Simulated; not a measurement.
# O2S2La2Cu2, PBE +U: a self-consistent calculation at fixed positions

Program: an electronic-structure code (development build), plane waves with its own PAW datasets. The cell is strained, with displaced atoms. It was generated, and needn't be a real material.

## Input

Lengths are in Å, energies in eV and positions fractional. Keys for the starting density, mixing and convergence are left out.

```yaml
crystal:
  lattice:
    - [3.977759, 0.027611, 0.02843]
    - [0.027611, 3.948161, -0.009688]
    - [0.060594, -0.020648, 8.516081]
  atoms:
    - { symbol: O, position: [0.271327, 0.786916, 0.990888] }
    - { symbol: O, position: [0.736481, 0.219762, 0.00554] }
    - { symbol: S, position: [0.225701, 0.225347, 0.668606] }
    - { symbol: S, position: [0.739036, 0.771606, 0.346967] }
    - { symbol: La, position: [0.268772, 0.290961, 0.157784] }
    - { symbol: La, position: [0.786008, 0.753056, 0.858806] }
    - { symbol: Cu, position: [0.205962, 0.806257, 0.49449], spin: 1.0 }
    - { symbol: Cu, position: [0.772734, 0.227829, 0.499883], spin: 1.0 }
kpoints:
  mp_grid: { grid: [5, 5, 2], shift: [0.5, 0.5, 0.0] }
magnetization:
  spin_polarized: true
scf:
  occupations: { method: methfessel_paxton, width: 0.0515 }
  lower_state_search: "off"
hamiltonian:
  pseudopotentials: { kind: paw }
  xc: pbe
  hubbard:
    projectors: all-electron-ortho-atomic
    sites: [{ species: Cu, l: d, u_eff: 1.38 }]
basis:
  ecutwfc: 420
```

## Result

- Free energy: -28699.8707 eV per cell, -3587.4838 eV per atom (its zero depends on the PAW datasets)
- Energy extrapolated to zero smearing: -28699.8707 eV per cell
- Valence electrons: 84
- k-points at the start of the run: 26
- Spin: collinear, with every site's spin moment under 0.01 μB

Electrons near each atom are the smooth valence density's integral over a sphere (radii in Å: O 0.95, S 1.32, La 1.40, Cu 1.40). The spheres may overlap, only waves up to 11 Å⁻¹ are summed, and the values aren't ionic charges.

| Atom | Electrons |
|---|---|
| O 1 | 5.73 |
| O 2 | 5.73 |
| S 3 | 5.46 |
| S 4 | 5.52 |
| La 5 | 8.27 |
| La 6 | 8.40 |
| Cu 7 | 18.81 |
| Cu 8 | 18.76 |

Long-wave Fourier components of the smooth valence density, as the integral over the cell of the density times exp(-iG·r), in electrons:

| h k l | d, Å | Re | Im |
|---|---|---|---|
| 0 0 1 | 8.515 | -19.5 | -0.77 |
| 0 0 2 | 4.258 | 36.2 | 2.17 |
| 1 0 0 | 3.977 | 6.57 | 0.41 |
| 0 1 0 | 3.948 | 9.74 | -0.68 |
| 1 0 1 | 3.623 | -9.99 | 1.66 |
| 0 1 -1 | 3.588 | -4.15 | -0.06 |
| 1 0 -1 | 3.584 | -4.73 | -2.24 |
| 0 1 1 | 3.575 | -9.21 | 2.19 |
| 1 0 2 | 2.927 | -5.11 | 2.69 |
| 0 1 -2 | 2.902 | 22.1 | -1.07 |
| 0 1 2 | 2.888 | -4.28 | 1.61 |
| 1 0 -2 | 2.886 | 14.5 | 0.64 |
| 0 0 3 | 2.838 | -21.8 | -0.84 |
| 1 1 0 | 2.822 | 25.1 | 0.12 |

This state isn't known to be the ground state.
